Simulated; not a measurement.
# Gd2O4V, r2SCAN: a self-consistent calculation at fixed positions

Program: an electronic-structure code (development build), plane waves with its own PAW datasets. The cell is a known structure type with other elements put in, at an estimated volume. It was generated, and needn't be a real material.

## Input

Lengths are in Å, energies in eV and positions fractional. Keys for the starting density, mixing and convergence are left out.

```yaml
crystal:
  lattice:
    - [0.0, 3.74047654, 0.0]
    - [3.74047654, 0.0, 0.0]
    - [1.87023777, 1.87023777, -5.9698586]
  atoms:
    - { symbol: Gd, position: [0.356, 0.356, 0.288] }
    - { symbol: Gd, position: [0.644, 0.644, 0.712] }
    - { symbol: O, position: [0.5, 0.0, 0.0] }
    - { symbol: O, position: [0.0, 0.5, 0.0] }
    - { symbol: V, position: [0.0, 0.0, 0.0] }
    - { symbol: O, position: [0.166, 0.166, 0.668] }
    - { symbol: O, position: [0.834, 0.834, 0.332] }
kpoints:
  mp_grid: { grid: [5, 5, 3], shift: [0.5, 0.5, 0.0] }
magnetization:
  spin_polarized: true
scf:
  occupations: { method: fermi_dirac }
hamiltonian:
  pseudopotentials: { kind: paw }
  xc: r2scan
basis:
  ecutwfc: 500
```

## Result

- Free energy: -23894.9794 eV per cell, -3413.5685 eV per atom (its zero depends on the PAW datasets)
- Energy extrapolated to zero smearing: -23894.9354 eV per cell
- Valence electrons: 73
- k-points at the start of the run: 24
- Spin: collinear
- Total spin moment of the cell: about 11.4 μB

Electrons near each atom are the smooth valence density's integral over a sphere (radii in Å: Gd 1.40, O 0.95, V 1.40). The spheres may overlap, only waves up to 11 Å⁻¹ are summed, and the values aren't ionic charges. The spin moments are the program's own, from other spheres that don't overlap.

| Atom | Electrons | Spin moment, μB |
|---|---|---|
| Gd 1 | 15.75 | 6.72 |
| Gd 2 | 15.75 | 6.72 |
| O 3 | 5.90 | -0.04 |
| O 4 | 5.90 | -0.04 |
| V 5 | 14.01 | -1.49 |
| O 6 | 5.73 | -0.04 |
| O 7 | 5.73 | -0.04 |

Long-wave Fourier components of the smooth valence density, as its integral over the cell times exp(-iG·r), in electrons:

| h k l | d, Å | Re | Im |
|---|---|---|---|
| 0 0 1 | 5.970 | 9.93 | 0.00 |
| 0 1 0 | 3.569 | -0.37 | 0.00 |
| 0 1 1 | 3.569 | -0.37 | 0.00 |
| 1 0 0 | 3.569 | -0.37 | 0.00 |
| 1 0 1 | 3.569 | -0.37 | 0.00 |
| 0 0 2 | 2.985 | -5.70 | 0.00 |
| 0 1 2 | 2.726 | 16.7 | 0.00 |
| 0 1 -1 | 2.726 | 16.7 | 0.00 |
| 1 0 2 | 2.726 | 16.7 | 0.00 |
| 1 0 -1 | 2.726 | 16.7 | 0.00 |
| 1 1 1 | 2.645 | 26.2 | 0.00 |
| 1 -1 0 | 2.645 | 26.2 | 0.00 |
| 1 1 0 | 2.418 | -8.45 | 0.00 |
| 1 1 2 | 2.418 | -8.45 | 0.00 |

This state isn't known to be the ground state.
